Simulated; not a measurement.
# Cl2O8Cu4As2Se, r2SCAN: a self-consistent calculation at fixed positions

Program: an electronic-structure code (development build), plane waves with its own PAW datasets. The cell is a crystal's, with a point defect. It was generated, and needn't be a real material.

## Input

Lengths are in Å, energies in eV and positions fractional. Keys for the starting density, mixing and convergence are left out.

```yaml
crystal:
  lattice:
    - [7.333986, -0.073138, 0.147916]
    - [-0.070075, 7.032941, -0.012215]
    - [0.003255, -0.008111, 5.17954]
  atoms:
    - { symbol: Cl, position: [0.249301, 0.258062, 0.845337] }
    - { symbol: Cl, position: [0.751667, 0.753833, 0.151663] }
    - { symbol: O, position: [0.202705, 0.547611, 0.305259] }
    - { symbol: O, position: [0.801467, 0.050942, 0.699377] }
    - { symbol: O, position: [0.798164, 0.449601, 0.704431] }
    - { symbol: O, position: [0.192811, 0.95924, 0.312833] }
    - { symbol: Cu, position: [0.004489, 0.998683, 0.008162] }
    - { symbol: Cu, position: [0.998301, 0.490333, 0.999223] }
    - { symbol: O, position: [0.448437, 0.758104, 0.681755] }
    - { symbol: O, position: [0.551997, 0.248704, 0.330719] }
    - { symbol: O, position: [0.055736, 0.759507, 0.754404] }
    - { symbol: O, position: [0.936908, 0.253081, 0.244162] }
    - { symbol: Cu, position: [0.284747, 0.245425, 0.359624] }
    - { symbol: Cu, position: [0.726415, 0.750938, 0.644408] }
    - { symbol: As, position: [0.252387, 0.753855, 0.500488] }
    - { symbol: As, position: [0.74601, 0.240819, 0.488082] }
    - { symbol: Se, position: [0.403482, 0.58338, 0.012729] }
kpoints:
  mp_grid: { grid: [3, 3, 4], shift: [0.5, 0.5, 0.0] }
magnetization:
  spin_polarized: false
scf:
  occupations: { method: fermi_dirac }
  lower_state_search: "off"
hamiltonian:
  pseudopotentials: { kind: paw }
  xc: r2scan
total_charge: 1
basis:
  ecutwfc: 500
```

## Result

- Free energy: -48442.1109 eV per cell, -2849.5359 eV per atom (its zero depends on the PAW datasets)
- Energy extrapolated to zero smearing: -48441.8542 eV per cell
- Valence electrons: 183
- k-points at the start of the run: 19
- Spin: not polarised

Electrons near each atom are the smooth valence density's integral over a sphere (radii in Å: Cl 1.28, O 0.95, Cu 1.40, As 1.40, Se 1.40). The spheres may overlap, only waves up to 11 Å⁻¹ are summed, and the values aren't ionic charges.

| Atom | Electrons |
|---|---|
| Cl 1 | 6.14 |
| Cl 2 | 6.13 |
| O 3 | 5.65 |
| O 4 | 5.62 |
| O 5 | 5.57 |
| O 6 | 5.63 |
| Cu 7 | 18.07 |
| Cu 8 | 18.08 |
| O 9 | 5.69 |
| O 10 | 5.76 |
| O 11 | 5.54 |
| O 12 | 5.59 |
| Cu 13 | 18.25 |
| Cu 14 | 18.12 |
| As 15 | 15.29 |
| As 16 | 15.50 |
| Se 17 | 14.63 |

Long-wave Fourier components of the smooth valence density, as its integral over the cell times exp(-iG·r), in electrons:

| h k l | d, Å | Re | Im |
|---|---|---|---|
| 1 0 0 | 7.333 | 23.9 | -7.90 |
| 0 1 0 | 7.032 | -10.3 | 5.73 |
| 0 0 1 | 5.178 | -4.12 | -1.99 |
| 1 -1 0 | 5.127 | 11.7 | 11.1 |
| 1 1 0 | 5.026 | 7.74 | 1.10 |
| 1 0 1 | 4.272 | 0.32 | -5.81 |
| 1 0 -1 | 4.189 | 57.0 | -7.54 |
| 0 1 -1 | 4.176 | 18.7 | 6.25 |
| 0 1 1 | 4.164 | -44.2 | 5.91 |
| 1 -1 1 | 3.674 | 10.7 | 12.1 |
| 2 0 0 | 3.666 | -24.9 | 12.5 |
| 1 1 1 | 3.629 | 6.43 | -4.23 |
| 1 -1 -1 | 3.613 | 20.0 | 12.5 |
| 1 1 -1 | 3.585 | -3.80 | 1.19 |

This state isn't known to be the ground state.
